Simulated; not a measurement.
# Li2Fe4O12Cl2, PBE +U: a self-consistent calculation at fixed positions

Program: an electronic-structure code (development build), plane waves with its own PAW datasets. The cell is a known structure type with other elements put in, at an estimated volume. It was generated, and needn't be a real material.

## Input

Lengths are in Å, energies in eV and positions fractional. Keys for the starting density, mixing and convergence are left out.

```yaml
crystal:
  lattice:
    - [2.52618268, 4.3754811, 0.0]
    - [7.57855005, -4.3754811, 0.0]
    - [0.0, 0.0, 7.08980571]
  atoms:
    - { symbol: Li, position: [0.0, 0.0, 0.0] }
    - { symbol: Li, position: [0.5, 0.5, 0.0] }
    - { symbol: Fe, position: [0.0, 0.3333, 0.0] }
    - { symbol: Fe, position: [0.5, 0.8333, 0.0] }
    - { symbol: Fe, position: [0.0, 0.6667, 0.0] }
    - { symbol: Fe, position: [0.5, 0.1667, 0.0] }
    - { symbol: O, position: [0.318075, 0.681925, 0.1334] }
    - { symbol: O, position: [0.818075, 0.181925, 0.1334] }
    - { symbol: O, position: [0.36385, 0.0, 0.1334] }
    - { symbol: O, position: [0.86385, 0.5, 0.1334] }
    - { symbol: O, position: [0.318075, 0.318075, 0.1334] }
    - { symbol: O, position: [0.818075, 0.818075, 0.1334] }
    - { symbol: O, position: [0.181925, 0.181925, 0.8666] }
    - { symbol: O, position: [0.681925, 0.681925, 0.8666] }
    - { symbol: O, position: [0.13615, 0.5, 0.8666] }
    - { symbol: O, position: [0.63615, 0.0, 0.8666] }
    - { symbol: O, position: [0.181925, 0.818075, 0.8666] }
    - { symbol: O, position: [0.681925, 0.318075, 0.8666] }
    - { symbol: Cl, position: [0.0, 0.0, 0.5] }
    - { symbol: Cl, position: [0.5, 0.5, 0.5] }
kpoints:
  mp_grid: { grid: [4, 2, 3], shift: [0.5, 0.5, 0.0] }
magnetization:
  spin_polarized: true
scf:
  occupations: { method: fermi_dirac }
hamiltonian:
  pseudopotentials: { kind: paw }
  xc: pbe
  hubbard:
    projectors: all-electron-ortho-atomic
    sites: [{ species: Fe, l: d, u_eff: 3.43 }]
basis:
  ecutwfc: 420
```

## Result

- Free energy: -27274.6413 eV per cell, -1363.7321 eV per atom (its zero depends on the PAW datasets)
- Energy extrapolated to zero smearing: -27274.3868 eV per cell
- Valence electrons: 156
- k-points at the start of the run: 12 (the crystal's symmetry wasn't imposed)
- Spin: collinear
- Total spin moment of the cell: about 3.6 μB

Electrons near each atom are the smooth valence density's integral over a sphere (radii in Å: Li 1.40, Fe 1.40, O 0.95, Cl 1.28). The spheres may overlap, only waves up to 11 Å⁻¹ are summed, and the values aren't ionic charges. The spin moments are the program's own, from other spheres that don't overlap.

| Atom | Electrons | Spin moment, μB |
|---|---|---|
| Li 1 | 3.53 | 0.00 |
| Li 2 | 3.53 | 0.00 |
| Fe 3 | 17.18 | 2.51 |
| Fe 4 | 17.18 | 2.51 |
| Fe 5 | 17.16 | -2.67 |
| Fe 6 | 17.16 | -2.67 |
| O 7 | 5.57 | 0.14 |
| O 8 | 5.57 | 0.14 |
| O 9 | 5.57 | 0.14 |
| O 10 | 5.57 | 0.14 |
| O 11 | 5.57 | 0.14 |
| O 12 | 5.57 | 0.14 |
| O 13 | 5.57 | 0.14 |
| O 14 | 5.57 | 0.14 |
| O 15 | 5.57 | 0.14 |
| O 16 | 5.57 | 0.14 |
| O 17 | 5.57 | 0.14 |
| O 18 | 5.57 | 0.14 |
| Cl 19 | 5.79 | 0.90 |
| Cl 20 | 5.79 | 0.90 |

Long-wave Fourier components of the smooth valence density, as its integral over the cell times exp(-iG·r), in electrons:

| h k l | d, Å | Re | Im |
|---|---|---|---|
| 0 0 1 | 7.090 | 97.2 | 0.00 |
| 1 -1 0 | 4.375 | -18.3 | 0.02 |
| 0 2 0 | 4.375 | -18.4 | 0.02 |
| 1 1 0 | 4.375 | -18.3 | -0.02 |
| 1 -1 1 | 3.724 | -33.2 | 0.02 |
| 1 -1 -1 | 3.724 | -33.2 | 0.02 |
| 0 2 1 | 3.724 | -33.2 | 0.02 |
| 0 2 -1 | 3.724 | -33.2 | 0.02 |
| 1 1 1 | 3.724 | -33.2 | -0.02 |
| 1 1 -1 | 3.724 | -33.2 | -0.02 |
| 0 0 2 | 3.545 | 54.7 | 0.00 |
| 1 -1 2 | 2.754 | -11.1 | 0.02 |
| 1 -1 -2 | 2.754 | -11.1 | 0.02 |
| 0 2 2 | 2.754 | -11.1 | 0.02 |

This state isn't known to be the ground state.
